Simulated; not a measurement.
# Tb4Sn2S10, PBE: a self-consistent calculation at fixed positions

Program: an electronic-structure code (development build), plane waves with its own PAW datasets. The cell is strained, with displaced atoms. It was generated, and needn't be a real material.

## Input

Lengths are in Å, energies in eV and positions fractional. Keys for the starting density, mixing and convergence are left out.

```yaml
crystal:
  lattice:
    - [7.811788, -0.001961, -0.112592]
    - [-0.002858, 10.946884, -0.112907]
    - [-0.055524, -0.038207, 3.942116]
  atoms:
    - { symbol: Tb, position: [0.462176, 0.180179, 0.517416] }
    - { symbol: Tb, position: [0.549552, 0.819158, 0.505296] }
    - { symbol: Tb, position: [0.966245, 0.32295, 0.494625] }
    - { symbol: Tb, position: [0.034112, 0.6718, 0.512155] }
    - { symbol: Sn, position: [0.994594, 0.992967, 0.021122] }
    - { symbol: Sn, position: [0.501879, 0.508898, 0.995243] }
    - { symbol: S, position: [0.821672, 0.086342, 0.501495] }
    - { symbol: S, position: [0.173827, 0.904176, 0.505571] }
    - { symbol: S, position: [0.313911, 0.401694, 0.498815] }
    - { symbol: S, position: [0.681016, 0.598403, 0.496429] }
    - { symbol: S, position: [0.167239, 0.19086, 0.019943] }
    - { symbol: S, position: [0.821567, 0.802895, 0.005851] }
    - { symbol: S, position: [0.674513, 0.310068, 0.005558] }
    - { symbol: S, position: [0.335559, 0.698105, 0.02282] }
    - { symbol: S, position: [0.502024, 0.99291, 0.974919] }
    - { symbol: S, position: [0.990849, 0.503156, 0.007825] }
kpoints:
  mp_grid: { grid: [3, 2, 5], shift: [0.0, 0.5, 0.5] }
magnetization:
  spin_polarized: false
scf:
  occupations: { method: fermi_dirac }
  lower_state_search: "off"
hamiltonian:
  pseudopotentials: { kind: paw }
  xc: pbe
basis:
  ecutwfc: 420
```

## Result

- Free energy: -60844.3387 eV per cell, -3802.7712 eV per atom (its zero depends on the PAW datasets)
- Energy extrapolated to zero smearing: -60842.7129 eV per cell
- Valence electrons: 164
- k-points at the start of the run: 15
- Spin: not polarised

Electrons near each atom are the smooth valence density's integral over a sphere (radii in Å: Tb 1.40, Sn 1.40, S 1.32). The spheres may overlap, only waves up to 11 Å⁻¹ are summed, and the values aren't ionic charges.

| Atom | Electrons |
|---|---|
| Tb 1 | 16.78 |
| Tb 2 | 16.86 |
| Tb 3 | 16.80 |
| Tb 4 | 16.82 |
| Sn 5 | 12.25 |
| Sn 6 | 12.20 |
| S 7 | 5.33 |
| S 8 | 5.33 |
| S 9 | 5.32 |
| S 10 | 5.39 |
| S 11 | 5.33 |
| S 12 | 5.38 |
| S 13 | 5.32 |
| S 14 | 5.36 |
| S 15 | 5.31 |
| S 16 | 5.35 |

Long-wave Fourier components of the smooth valence density, as the integral over the cell of the density times exp(-iG·r), in electrons:

| h k l | d, Å | Re | Im |
|---|---|---|---|
| 0 1 0 | 10.945 | -0.94 | 1.90 |
| 1 0 0 | 7.809 | 0.77 | 2.47 |
| 1 -1 0 | 6.360 | -1.46 | 1.26 |
| 1 1 0 | 6.354 | -6.46 | -0.20 |
| 0 2 0 | 5.473 | -13.9 | -0.38 |
| 1 -2 0 | 4.484 | 8.68 | -1.11 |
| 1 2 0 | 4.480 | -4.57 | 1.45 |
| 0 0 1 | 3.940 | -28.1 | 0.74 |
| 2 0 0 | 3.905 | 57.8 | -1.38 |
| 0 1 -1 | 3.731 | 0.94 | 1.24 |
| 0 1 1 | 3.684 | 0.33 | 1.18 |
| 2 -1 0 | 3.679 | -18.5 | -0.27 |
| 2 1 0 | 3.677 | 16.0 | -0.09 |
| 0 3 0 | 3.648 | 1.56 | 3.68 |

This state isn't known to be the ground state. Spin polarisation was switched off, and a magnetic state may lie much lower.
